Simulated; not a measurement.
# Sc2H2O14Tl2Cd2Li4, a composed functional: a self-consistent calculation at fixed positions

Program: an electronic-structure code (development build), plane waves with its own PAW datasets. The cell is a stack of two films. It was generated, and needn't be a real material.

## Input

Lengths are in Å, energies in eV and positions fractional. Keys for the starting density, mixing and convergence are left out.

```yaml
crystal:
  lattice:
    - [5.137711, 0.022771, -0.037599]
    - [-0.034144, -8.201525, 0.049622]
    - [-0.055926, -0.049227, 8.337095]
  atoms:
    - { symbol: Sc, position: [0.681166, 0.793235, 0.149963] }
    - { symbol: Sc, position: [0.687481, 0.306069, 0.153955] }
    - { symbol: H, position: [0.193244, 0.507497, 0.195174] }
    - { symbol: H, position: [0.16907, 0.998908, 0.213485] }
    - { symbol: O, position: [0.992589, 0.911946, 0.061109] }
    - { symbol: O, position: [0.058743, 0.241859, 0.241197] }
    - { symbol: O, position: [0.513923, 0.054167, 0.136432] }
    - { symbol: O, position: [0.332409, 0.75808, 0.234122] }
    - { symbol: O, position: [0.835378, 0.57693, 0.123335] }
    - { symbol: O, position: [0.349448, 0.428711, 0.038255] }
    - { symbol: Tl, position: [0.279873, 0.498242, 0.586835] }
    - { symbol: Tl, position: [0.891219, 0.990554, 0.560765] }
    - { symbol: O, position: [0.309461, 0.638613, 0.826056] }
    - { symbol: O, position: [0.923956, 0.134656, 0.809132] }
    - { symbol: O, position: [0.43603, 0.316972, 0.640322] }
    - { symbol: O, position: [0.756974, 0.095259, 0.397547] }
    - { symbol: O, position: [0.407064, 0.572037, 0.375965] }
    - { symbol: O, position: [0.733358, 0.806679, 0.658692] }
    - { symbol: Cd, position: [0.258129, 0.164806, 0.880937] }
    - { symbol: Cd, position: [0.899938, 0.681335, 0.910646] }
    - { symbol: Li, position: [0.42525, 0.145785, 0.431903] }
    - { symbol: Li, position: [0.756261, 0.337513, 0.729873] }
    - { symbol: Li, position: [0.449142, 0.820841, 0.720525] }
    - { symbol: Li, position: [0.737475, 0.647713, 0.426528] }
    - { symbol: O, position: [0.257883, 0.975958, 0.563309] }
    - { symbol: O, position: [0.947043, 0.47934, 0.535589] }
kpoints:
  mp_grid: { grid: [4, 3, 2], shift: [0.0, 0.5, 0.0] }
magnetization:
  spin_polarized: false
scf:
  occupations: { method: fermi_dirac }
  lower_state_search: "off"
hamiltonian:
  pseudopotentials: { kind: paw }
  xc: { exchange: { pbe: 0.35, b88: 0.65 }, correlation: pbesol }
basis:
  ecutwfc: 420
```

## Result

- Free energy: -52615.0751 eV per cell, -2023.6567 eV per atom (its zero depends on the PAW datasets)
- Energy extrapolated to zero smearing: -52614.8242 eV per cell
- Valence electrons: 186
- k-points at the start of the run: 14
- Spin: not polarised

Electrons near each atom are the smooth valence density's integral over a sphere (radii in Å: Sc 1.40, H 0.66, O 0.95, Tl 1.40, Cd 1.40, Li 1.40). The spheres may overlap, only waves up to 11 Å⁻¹ are summed, and the values aren't ionic charges.

| Atom | Electrons |
|---|---|
| Sc 1 | 10.18 |
| Sc 2 | 9.38 |
| H 3 | 0.34 |
| H 4 | 0.35 |
| O 5 | 5.49 |
| O 6 | 5.37 |
| O 7 | 5.45 |
| O 8 | 5.41 |
| O 9 | 5.68 |
| O 10 | 5.38 |
| Tl 11 | 12.65 |
| Tl 12 | 12.50 |
| O 13 | 5.46 |
| O 14 | 5.64 |
| O 15 | 5.80 |
| O 16 | 5.74 |
| O 17 | 5.53 |
| O 18 | 5.72 |
| Cd 19 | 18.93 |
| Cd 20 | 18.85 |
| Li 21 | 3.46 |
| Li 22 | 3.40 |
| Li 23 | 4.69 |
| Li 24 | 3.29 |
| O 25 | 5.64 |
| O 26 | 5.75 |

Long-wave Fourier components of the smooth valence density, as its integral over the cell times exp(-iG·r), in electrons:

| h k l | d, Å | Re | Im |
|---|---|---|---|
| 0 0 1 | 8.336 | 13.0 | 10.7 |
| 0 1 0 | 8.201 | 0.78 | 2.83 |
| 0 1 1 | 5.881 | 0.74 | 6.25 |
| 0 1 -1 | 5.812 | -2.95 | 3.93 |
| 1 0 0 | 5.137 | 8.03 | 0.37 |
| 1 0 -1 | 4.401 | -9.39 | -10.0 |
| 1 -1 0 | 4.370 | 26.5 | -1.48 |
| 1 0 1 | 4.346 | 23.5 | 15.1 |
| 1 1 0 | 4.337 | -14.1 | 14.1 |
| 0 0 2 | 4.168 | 8.43 | -13.9 |
| 0 2 0 | 4.100 | -6.27 | -24.4 |
| 1 -1 -1 | 3.900 | 1.73 | -45.6 |
| 1 1 -1 | 3.856 | -13.7 | 5.15 |
| 1 -1 1 | 3.842 | 16.9 | -10.3 |

This state isn't known to be the ground state.
